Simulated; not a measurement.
# Ge4Ba4Pt4, r2SCAN: a self-consistent calculation at fixed positions

Program: an electronic-structure code (development build), plane waves with its own PAW datasets. The cell is strained, with displaced atoms. It was generated, and needn't be a real material.

## Input

Lengths are in Å, energies in eV and positions fractional. Keys for the starting density, mixing and convergence are left out.

```yaml
crystal:
  lattice:
    - [6.811092, 0.002583, 0.000561]
    - [0.002583, 6.814094, -6.9e-05]
    - [0.000561, -6.9e-05, 6.818047]
  atoms:
    - { symbol: Ge, position: [0.872039, 0.835207, 0.805001] }
    - { symbol: Ge, position: [0.65594, 0.153188, 0.343509] }
    - { symbol: Ge, position: [0.337185, 0.65321, 0.195718] }
    - { symbol: Ge, position: [0.147257, 0.335086, 0.669924] }
    - { symbol: Ba, position: [0.17041, 0.151304, 0.124695] }
    - { symbol: Ba, position: [0.372369, 0.847657, 0.613924] }
    - { symbol: Ba, position: [0.61097, 0.361708, 0.85834] }
    - { symbol: Ba, position: [0.87962, 0.635091, 0.383557] }
    - { symbol: Pt, position: [0.416437, 0.400716, 0.376113] }
    - { symbol: Pt, position: [0.095378, 0.59224, 0.906449] }
    - { symbol: Pt, position: [0.92744, 0.085098, 0.593825] }
    - { symbol: Pt, position: [0.598268, 0.909715, 0.080201] }
kpoints:
  mp_grid: { grid: [3, 3, 3], shift: [0.0, 0.0, 0.0] }
magnetization:
  spin_polarized: false
scf:
  occupations: { method: fermi_dirac, width: 0.0204 }
  lower_state_search: "off"
hamiltonian:
  pseudopotentials: { kind: paw }
  xc: r2scan
basis:
  ecutwfc: 500
```

## Result

- Free energy: -91226.9380 eV per cell, -7602.2448 eV per atom (its zero depends on the PAW datasets)
- Energy extrapolated to zero smearing: -91226.9351 eV per cell
- Valence electrons: 168
- k-points at the start of the run: 14
- Spin: not polarised

Electrons near each atom are the smooth valence density's integral over a sphere (radii in Å: Ge 1.40, Ba 1.40, Pt 1.40). The spheres may overlap, only waves up to 11 Å⁻¹ are summed, and the values aren't ionic charges.

| Atom | Electrons |
|---|---|
| Ge 1 | 13.34 |
| Ge 2 | 13.17 |
| Ge 3 | 13.38 |
| Ge 4 | 13.22 |
| Ba 5 | 7.40 |
| Ba 6 | 7.40 |
| Ba 7 | 7.35 |
| Ba 8 | 7.37 |
| Pt 9 | 17.29 |
| Pt 10 | 17.12 |
| Pt 11 | 17.23 |
| Pt 12 | 17.00 |

Long-wave Fourier components of the smooth valence density, as its integral over the cell times exp(-iG·r), in electrons:

| h k l | d, Å | Re | Im |
|---|---|---|---|
| 0 0 1 | 6.818 | -3.20 | -0.24 |
| 0 1 0 | 6.814 | -0.21 | -0.19 |
| 1 0 0 | 6.811 | 1.51 | -4.18 |
| 0 1 -1 | 4.820 | 0.13 | 26.1 |
| 0 1 1 | 4.820 | -4.26 | 32.5 |
| 1 1 0 | 4.819 | -0.05 | 38.6 |
| 1 0 1 | 4.819 | -4.72 | 40.5 |
| 1 0 -1 | 4.818 | -0.09 | -44.8 |
| 1 -1 0 | 4.815 | 2.12 | 32.0 |
| 1 1 1 | 3.936 | -17.9 | -7.10 |
| 1 1 -1 | 3.935 | -23.0 | 12.1 |
| 1 -1 1 | 3.933 | -16.2 | 9.85 |
| 1 -1 -1 | 3.933 | -19.0 | -10.3 |
| 0 0 2 | 3.409 | -9.49 | 2.67 |

This state isn't known to be the ground state.
